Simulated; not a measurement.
# Rh3V, a composed functional: a self-consistent calculation at fixed positions

Program: an electronic-structure code (development build), plane waves with its own PAW datasets. The cell is a crystal's, with a point defect. It was generated, and needn't be a real material.

## Input

Lengths are in Å, energies in eV and positions fractional. Keys for the starting density, mixing and convergence are left out.

```yaml
crystal:
  lattice:
    - [3.892358, 0.090528, 0.006312]
    - [0.090528, 3.848266, 0.020201]
    - [0.006312, 0.020201, 3.849856]
  atoms:
    - { symbol: Rh, position: [0.996189, 0.049785, 0.961957] }
    - { symbol: V, position: [0.990151, 0.45832, 0.519031] }
    - { symbol: Rh, position: [0.521896, 0.035247, 0.542646] }
    - { symbol: Rh, position: [0.496026, 0.460304, 0.008645] }
kpoints:
  mp_grid: { grid: [5, 5, 5], shift: [0.5, 0.0, 0.0] }
magnetization:
  spin_polarized: false
scf:
  occupations: { method: cold, width: 0.2662 }
  lower_state_search: "off"
hamiltonian:
  pseudopotentials: { kind: paw }
  xc:
    exchange: { pbe: { weight: 1.0, kappa: 0.891, mu: 0.2659 } }
    correlation: lda
basis:
  ecutwfc: 420
```

## Result

- Free energy: -22417.0356 eV per cell, -5604.2589 eV per atom (its zero depends on the PAW datasets)
- Energy extrapolated to zero smearing: -22417.0386 eV per cell
- Valence electrons: 64
- k-points at the start of the run: 63
- Spin: not polarised

Electrons near each atom are the smooth valence density's integral over a sphere (radii in Å: Rh 1.40, V 1.40). The spheres may overlap, only waves up to 11 Å⁻¹ are summed, and the values aren't ionic charges.

| Atom | Electrons |
|---|---|
| Rh 1 | 16.63 |
| V 2 | 12.45 |
| Rh 3 | 16.58 |
| Rh 4 | 16.55 |

Long-wave Fourier components of the smooth valence density, as the integral over the cell of the density times exp(-iG·r), in electrons:

| h k l | d, Å | Re | Im |
|---|---|---|---|
| 1 0 0 | 3.889 | -2.94 | 2.36 |
| 0 0 1 | 3.850 | 3.14 | 6.87 |
| 0 1 0 | 3.845 | 2.77 | -12.4 |
| 1 1 0 | 2.800 | 2.44 | 0.84 |
| 1 0 1 | 2.740 | 1.00 | -0.57 |
| 0 1 1 | 2.735 | -0.89 | 3.14 |
| 1 0 -1 | 2.732 | 1.96 | -3.06 |
| 0 1 -1 | 2.707 | -3.62 | -5.59 |
| 1 -1 0 | 2.673 | 1.45 | 1.80 |
| 1 1 1 | 2.275 | 28.7 | -2.02 |
| 1 1 -1 | 2.254 | 28.1 | 0.64 |
| 1 -1 -1 | 2.201 | 28.7 | 1.58 |
| 1 -1 1 | 2.190 | 27.2 | -1.32 |
| 2 0 0 | 1.945 | 24.4 | -0.43 |

This state isn't known to be the ground state.
